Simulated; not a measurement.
# Si2As2Ta2, a composed functional: a self-consistent calculation at fixed positions

Program: an electronic-structure code (development build), plane waves with its own PAW datasets. The cell is strained, with displaced atoms. It was generated, and needn't be a real material.

## Input

Lengths are in Å, energies in eV and positions fractional. Keys for the starting density, mixing and convergence are left out.

```yaml
crystal:
  lattice:
    - [3.591906, 0.016174, -0.101064]
    - [0.016174, 3.428818, -0.022915]
    - [-0.22694, -0.051456, 7.589878]
  atoms:
    - { symbol: Si, position: [0.005689, 0.96465, 0.982887] }
    - { symbol: Si, position: [0.538025, 0.551662, 0.003711] }
    - { symbol: As, position: [0.461992, 0.962514, 0.603417] }
    - { symbol: As, position: [0.037262, 0.514573, 0.390321] }
    - { symbol: Ta, position: [0.466122, 0.029021, 0.255329] }
    - { symbol: Ta, position: [0.007108, 0.494308, 0.70611] }
kpoints:
  mp_grid: { grid: [3, 3, 2], shift: [0, 0, 0] }
magnetization:
  spin_polarized: false
scf:
  occupations: { method: fermi_dirac }
hamiltonian:
  pseudopotentials: { kind: paw }
  xc: { preset: r2scan0, exx: 0.219 }
basis:
  ecutwfc: 500
```

## Result

The hybrid ran on the mesh above. Its free energy and density were then corrected to a 5×5×3 mesh, by adding the change that an r2SCAN run showed between the two meshes.

- Free energy: -30888.0434 eV per cell, -5148.0072 eV per atom (its zero depends on the PAW datasets)
- Valence electrons: 64
- k-points at the start of the run: 10
- Spin: not polarised

Electrons near each atom are the smooth valence density's integral over a sphere (radii in Å: Si 1.40, As 1.40, Ta 1.40). The spheres may overlap, only waves up to 11 Å⁻¹ are summed, and the values aren't ionic charges.

| Atom | Electrons |
|---|---|
| Si 1 | 3.84 |
| Si 2 | 3.84 |
| As 3 | 14.62 |
| As 4 | 14.63 |
| Ta 5 | 11.41 |
| Ta 6 | 11.47 |

Long-wave Fourier components of the smooth valence density, as its integral over the cell times exp(-iG·r), in electrons:

| h k l | d, Å | Re | Im |
|---|---|---|---|
| 0 0 1 | 7.580 | -18.8 | -0.60 |
| 0 0 2 | 3.790 | -6.45 | -3.29 |
| 1 0 0 | 3.587 | 0.24 | -7.03 |
| 0 1 0 | 3.429 | -0.33 | 2.76 |
| 1 0 -1 | 3.317 | -0.21 | 2.85 |
| 1 0 1 | 3.172 | -2.65 | 5.37 |
| 0 1 -1 | 3.139 | 3.56 | -1.25 |
| 0 1 1 | 3.109 | -0.28 | -2.39 |
| 1 0 -2 | 2.684 | 0.07 | -13.9 |
| 0 1 -2 | 2.559 | -1.23 | 16.1 |
| 1 0 2 | 2.533 | -0.09 | 14.5 |
| 0 0 3 | 2.527 | 12.8 | 2.18 |
| 0 1 2 | 2.526 | 1.14 | -11.7 |
| 1 1 0 | 2.489 | -25.4 | -1.50 |

This state isn't known to be the ground state.
